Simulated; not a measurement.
# Er4O4Br4, PBE: a self-consistent calculation at fixed positions

Program: an electronic-structure code (development build), plane waves with its own PAW datasets. The cell is a known structure type with other elements put in, at an estimated volume. It was generated, and needn't be a real material.

## Input

Lengths are in Å, energies in eV and positions fractional. Keys for the starting density, mixing and convergence are left out.

```yaml
crystal:
  lattice:
    - [3.73733271, 3.73733271, 0.0]
    - [0.0, 3.73733271, 7.63372063]
    - [3.73733271, 0.0, 7.63372063]
  atoms:
    - { symbol: Er, position: [0.1775, 0.3225, 0.8225] }
    - { symbol: Er, position: [0.6775, 0.8225, 0.3225] }
    - { symbol: Er, position: [0.3225, 0.6775, 0.1775] }
    - { symbol: Er, position: [0.8225, 0.1775, 0.6775] }
    - { symbol: O, position: [0.0, 0.0, 0.0] }
    - { symbol: O, position: [0.5, 0.5, 0.5] }
    - { symbol: O, position: [0.0, 0.5, 0.5] }
    - { symbol: O, position: [0.5, 0.0, 0.0] }
    - { symbol: Br, position: [0.42, 0.08, 0.58] }
    - { symbol: Br, position: [0.92, 0.58, 0.08] }
    - { symbol: Br, position: [0.08, 0.92, 0.42] }
    - { symbol: Br, position: [0.58, 0.42, 0.92] }
kpoints:
  mp_grid: { grid: [4, 4, 4], shift: [0.0, 0.0, 0.0] }
magnetization:
  spin_polarized: true
scf:
  occupations: { method: fermi_dirac }
hamiltonian:
  pseudopotentials: { kind: paw }
  xc: pbe
basis:
  ecutwfc: 420
```

## Result

- Free energy: -61772.8465 eV per cell, -5147.7372 eV per atom (its zero depends on the PAW datasets)
- Energy extrapolated to zero smearing: -61772.8223 eV per cell
- Valence electrons: 140
- k-points at the start of the run: 36 (the crystal's symmetry wasn't imposed)
- Spin: collinear
- Total spin moment of the cell: about 12.0 μB

Electrons near each atom are the smooth valence density's integral over a sphere (radii in Å: Er 1.40, O 0.95, Br 1.40). The spheres may overlap, only waves up to 11 Å⁻¹ are summed, and the values aren't ionic charges. The spin moments are the program's own, from other spheres that don't overlap.

| Atom | Electrons | Spin moment, μB |
|---|---|---|
| Er 1 | 20.16 | 2.85 |
| Er 2 | 20.16 | 2.85 |
| Er 3 | 20.16 | 2.85 |
| Er 4 | 20.16 | 2.85 |
| O 5 | 5.82 | 0.07 |
| O 6 | 5.82 | 0.07 |
| O 7 | 5.82 | 0.07 |
| O 8 | 5.82 | 0.07 |
| Br 9 | 6.16 | 0.03 |
| Br 10 | 6.16 | 0.03 |
| Br 11 | 6.16 | 0.03 |
| Br 12 | 6.16 | 0.03 |

Long-wave Fourier components of the smooth valence density, as its integral over the cell times exp(-iG·r), in electrons:

| h k l | d, Å | Re | Im |
|---|---|---|---|
| 0 1 1 | 7.634 | 59.6 | 0.00 |
| 0 2 2 | 3.817 | -2.71 | 0.00 |
| 1 2 1 | 3.357 | 0.00 | 36.9 |
| 1 -1 0 | 3.357 | -0.03 | 36.9 |
| 1 0 -1 | 3.357 | 0.00 | -36.9 |
| 1 1 2 | 3.357 | 0.03 | -36.9 |
| 1 3 2 | 2.670 | 0.00 | 59.8 |
| 1 -2 -1 | 2.670 | -0.03 | 59.8 |
| 1 2 3 | 2.670 | 0.03 | -59.8 |
| 1 -1 -2 | 2.670 | 0.00 | -59.8 |
| 0 1 -1 | 2.643 | -44.7 | 0.04 |
| 2 1 1 | 2.643 | -44.7 | -0.04 |
| 0 3 3 | 2.545 | -23.4 | 0.00 |
| 0 2 0 | 2.497 | -11.0 | 0.02 |

This state isn't known to be the ground state. An open f shell has many self-consistent states, and a run often ends in a higher one.
